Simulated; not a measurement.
# Ag2Na4Sb2, PBE: a self-consistent calculation at fixed positions

Program: an electronic-structure code (development build), plane waves with its own PAW datasets. The cell is a crystal's, with a point defect. It was generated, and needn't be a real material.

## Input

Lengths are in Å, energies in eV and positions fractional. Keys for the starting density, mixing and convergence are left out.

```yaml
crystal:
  lattice:
    - [4.576511, 4.001207, 0.004539]
    - [4.70401, -4.151114, -0.136726]
    - [0.082126, -0.103192, -5.60615]
  atoms:
    - { symbol: Ag, position: [0.677976, 0.021765, 0.782637] }
    - { symbol: Na, position: [0.351659, 0.027936, 0.239736] }
    - { symbol: Na, position: [0.980157, 0.680425, 0.29383] }
    - { symbol: Na, position: [0.057627, 0.298452, 0.726736] }
    - { symbol: Ag, position: [0.508238, 0.492713, 0.006373] }
    - { symbol: Na, position: [0.519902, 0.490317, 0.485233] }
    - { symbol: Sb, position: [0.209133, 0.796893, 0.747931] }
    - { symbol: Sb, position: [0.778623, 0.217792, 0.260279] }
kpoints:
  mp_grid: { grid: [3, 3, 3], shift: [0.5, 0.0, 0.0] }
magnetization:
  spin_polarized: false
scf:
  occupations: { method: fermi_dirac }
  lower_state_search: "off"
hamiltonian:
  pseudopotentials: { kind: paw }
  xc: pbe
basis:
  ecutwfc: 420
```

## Result

- Free energy: -34096.9862 eV per cell, -4262.1233 eV per atom (its zero depends on the PAW datasets)
- Energy extrapolated to zero smearing: -34096.9803 eV per cell
- Valence electrons: 104
- k-points at the start of the run: 14
- Spin: not polarised

Electrons near each atom are the smooth valence density's integral over a sphere (radii in Å: Ag 1.40, Na 1.40, Sb 1.40). The spheres may overlap, only waves up to 11 Å⁻¹ are summed, and the values aren't ionic charges.

| Atom | Electrons |
|---|---|
| Ag 1 | 17.85 |
| Na 2 | 8.26 |
| Na 3 | 8.24 |
| Na 4 | 8.25 |
| Ag 5 | 18.09 |
| Na 6 | 8.53 |
| Sb 7 | 13.10 |
| Sb 8 | 13.20 |

Long-wave Fourier components of the smooth valence density, as the integral over the cell of the density times exp(-iG·r), in electrons:

| h k l | d, Å | Re | Im |
|---|---|---|---|
| 0 1 0 | 6.216 | 0.34 | -5.70 |
| 1 0 0 | 6.028 | -16.1 | 9.04 |
| 0 0 1 | 5.602 | 8.40 | 7.25 |
| 1 1 0 | 4.637 | 27.9 | 9.52 |
| 0 1 1 | 4.259 | -11.0 | 9.72 |
| 1 0 -1 | 4.119 | -18.6 | 1.99 |
| 1 0 1 | 4.088 | -6.46 | 1.64 |
| 1 -1 0 | 4.073 | -11.1 | 1.73 |
| 0 1 -1 | 4.070 | 4.16 | -11.4 |
| 1 1 1 | 3.622 | 0.47 | 0.87 |
| 1 1 -1 | 3.524 | 12.7 | 3.00 |
| 1 -1 -1 | 3.350 | 28.3 | 4.77 |
| 1 -1 1 | 3.240 | -15.6 | 0.22 |
| 0 2 0 | 3.108 | 12.6 | -3.69 |

This state isn't known to be the ground state.
